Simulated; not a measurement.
# Pd5I2Re, a composed functional: a self-consistent calculation at fixed positions

Program: an electronic-structure code (development build), plane waves with its own PAW datasets. The cell is a slab in vacuum. It was generated, and needn't be a real material.

## Input

Lengths are in Å, energies in eV and positions fractional. Keys for the starting density, mixing and convergence are left out.

```yaml
crystal:
  lattice:
    - [3.898338, 0.0, 0.0]
    - [1.935244, 11.147014, 0.0]
    - [0.0, 0.0, 19.76447616]
  atoms:
    - { symbol: Pd, position: [0.040347, 0.969565, 0.43006452] }
    - { symbol: I, position: [0.249644, 0.537396, 0.52023754] }
    - { symbol: I, position: [0.969328, 0.248515, 0.53241119] }
    - { symbol: Pd, position: [0.613544, 0.652922, 0.56075026] }
    - { symbol: Pd, position: [0.129511, 0.741785, 0.49552511] }
    - { symbol: Pd, position: [0.472538, 0.103061, 0.49237892] }
    - { symbol: Pd, position: [0.97873, 0.014373, 0.56993548] }
    - { symbol: Re, position: [0.627495, 0.871322, 0.52123906] }
kpoints:
  mp_grid: { grid: [5, 2, 1], shift: [0.5, 0.0, 0.0] }
magnetization:
  spin_polarized: false
scf:
  occupations: { method: fermi_dirac }
  lower_state_search: "off"
hamiltonian:
  pseudopotentials: { kind: paw }
  xc: { exchange: r2scan, correlation: pbe }
efield:
  axis: 3
  dipole_correction: true
basis:
  ecutwfc: 500
```

## Result

- Free energy: -60851.5124 eV per cell, -7606.4390 eV per atom (its zero depends on the PAW datasets)
- Energy extrapolated to zero smearing: -60851.3899 eV per cell
- Valence electrons: 139
- k-points at the start of the run: 6
- Spin: not polarised

Electrons near each atom are the smooth valence density's integral over a sphere (radii in Å: Pd 1.40, I 1.40, Re 1.40). The spheres may overlap, only waves up to 11 Å⁻¹ are summed, and the values aren't ionic charges.

| Atom | Electrons |
|---|---|
| Pd 1 | 17.14 |
| I 2 | 15.54 |
| I 3 | 15.18 |
| Pd 4 | 17.79 |
| Pd 5 | 17.88 |
| Pd 6 | 17.45 |
| Pd 7 | 17.32 |
| Re 8 | 13.62 |

Long-wave Fourier components of the smooth valence density, as its integral over the cell times exp(-iG·r), in electrons:

| h k l | d, Å | Re | Im |
|---|---|---|---|
| 0 0 1 | 19.765 | -132 | 12.8 |
| 0 1 0 | 11.147 | 31.6 | 20.7 |
| 0 0 2 | 9.882 | 113 | -23.4 |
| 0 1 1 | 9.709 | -30.5 | -24.3 |
| 0 1 -1 | 9.709 | -27.0 | -14.7 |
| 0 1 2 | 7.395 | 24.4 | 25.0 |
| 0 1 -2 | 7.395 | 17.9 | 7.34 |
| 0 0 3 | 6.588 | -85.6 | 30.3 |
| 0 1 3 | 5.672 | -14.9 | -23.1 |
| 0 1 -3 | 5.672 | -6.90 | -0.07 |
| 0 2 0 | 5.574 | 11.1 | -22.7 |
| 0 2 1 | 5.364 | -1.24 | 19.1 |
| 0 2 -1 | 5.364 | -16.3 | 24.5 |
| 0 0 4 | 4.941 | 56.5 | -33.0 |

This state isn't known to be the ground state.
